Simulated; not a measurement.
# Os8U4, PBE: a self-consistent calculation at fixed positions

Program: an electronic-structure code (development build), plane waves with its own PAW datasets. The cell matches entry 1541227 of the Crystallography Open Database, at 1.037 times its volume per atom.

## Input

Lengths are in Å, energies in eV and positions fractional. Keys for the starting density, mixing and convergence are left out.

```yaml
crystal:
  lattice:
    - [3.80305969, 3.80305969, 7.60611938]
    - [-3.80305969, 3.80305969, 0.0]
    - [3.80305969, 3.80305969, 0.0]
  atoms:
    - { symbol: Os, position: [0.125, 0.5, 0.625], spin: 2.0 }
    - { symbol: Os, position: [0.625, 0.0, 0.625], spin: 2.0 }
    - { symbol: Os, position: [0.375, 0.75, 0.625], spin: 2.0 }
    - { symbol: Os, position: [0.875, 0.25, 0.625], spin: 2.0 }
    - { symbol: Os, position: [0.125, 0.5, 0.125], spin: 2.0 }
    - { symbol: Os, position: [0.625, 0.0, 0.125], spin: 2.0 }
    - { symbol: Os, position: [0.375, 0.25, 0.625], spin: 2.0 }
    - { symbol: Os, position: [0.875, 0.75, 0.625], spin: 2.0 }
    - { symbol: U, position: [0.0, 0.0, 0.0], spin: 2.0 }
    - { symbol: U, position: [0.5, 0.5, 0.0], spin: 2.0 }
    - { symbol: U, position: [0.25, 0.0, 0.25], spin: 2.0 }
    - { symbol: U, position: [0.75, 0.5, 0.25], spin: 2.0 }
kpoints:
  mp_grid: { grid: [3, 4, 4], shift: [0.0, 0.0, 0.0] }
magnetization:
  spin_polarized: true
scf:
  occupations: { method: methfessel_paxton, width: 0.0196 }
hamiltonian:
  pseudopotentials: { kind: paw }
  xc: pbe
basis:
  ecutwfc: 420
```

## Result

- Free energy: -147439.2683 eV per cell, -12286.6057 eV per atom (its zero depends on the PAW datasets)
- Energy extrapolated to zero smearing: -147439.2684 eV per cell
- Valence electrons: 184
- k-points at the start of the run: 21
- Spin: collinear
- Total spin moment of the cell: about 6.7 μB

Electrons near each atom are the smooth valence density's integral over a sphere (radii in Å: Os 1.40, U 1.40). The spheres may overlap, only waves up to 11 Å⁻¹ are summed, and the values aren't ionic charges. The spin moments are the program's own, from other spheres that don't overlap.

| Atom | Electrons | Spin moment, μB |
|---|---|---|
| Os 1 | 15.00 | -0.01 |
| Os 2 | 15.00 | -0.01 |
| Os 3 | 15.00 | -0.01 |
| Os 4 | 15.00 | -0.01 |
| Os 5 | 15.00 | -0.03 |
| Os 6 | 15.00 | -0.03 |
| Os 7 | 15.00 | -0.01 |
| Os 8 | 15.00 | -0.01 |
| U 9 | 10.97 | 1.50 |
| U 10 | 10.97 | 1.50 |
| U 11 | 10.97 | 1.50 |
| U 12 | 10.97 | 1.50 |

Long-wave Fourier components of the smooth valence density, as the integral over the cell of the density times exp(-iG·r), in electrons:

| h k l | d, Å | Re | Im |
|---|---|---|---|
| 1 1 0 | 4.391 | -16.7 | 16.7 |
| 1 -1 0 | 4.391 | -16.7 | 16.7 |
| 0 0 1 | 4.391 | -16.7 | 16.7 |
| 2 0 1 | 4.391 | -16.7 | -16.7 |
| 0 2 0 | 2.689 | 17.4 | 0.00 |
| 1 -1 -1 | 2.689 | 17.4 | 0.00 |
| 3 1 1 | 2.689 | 17.4 | 0.00 |
| 1 1 -1 | 2.689 | 17.4 | 0.00 |
| 2 0 2 | 2.689 | 17.4 | 0.00 |
| 3 -1 1 | 2.689 | 17.4 | 0.00 |
| 4 0 1 | 2.293 | 24.3 | -24.3 |
| 0 2 1 | 2.293 | 24.3 | -24.3 |
| 1 1 2 | 2.293 | 24.3 | 24.3 |
| 2 0 -1 | 2.293 | 24.3 | -24.3 |

This state isn't known to be the ground state. An open f shell has many self-consistent states, and a run often ends in a higher one.
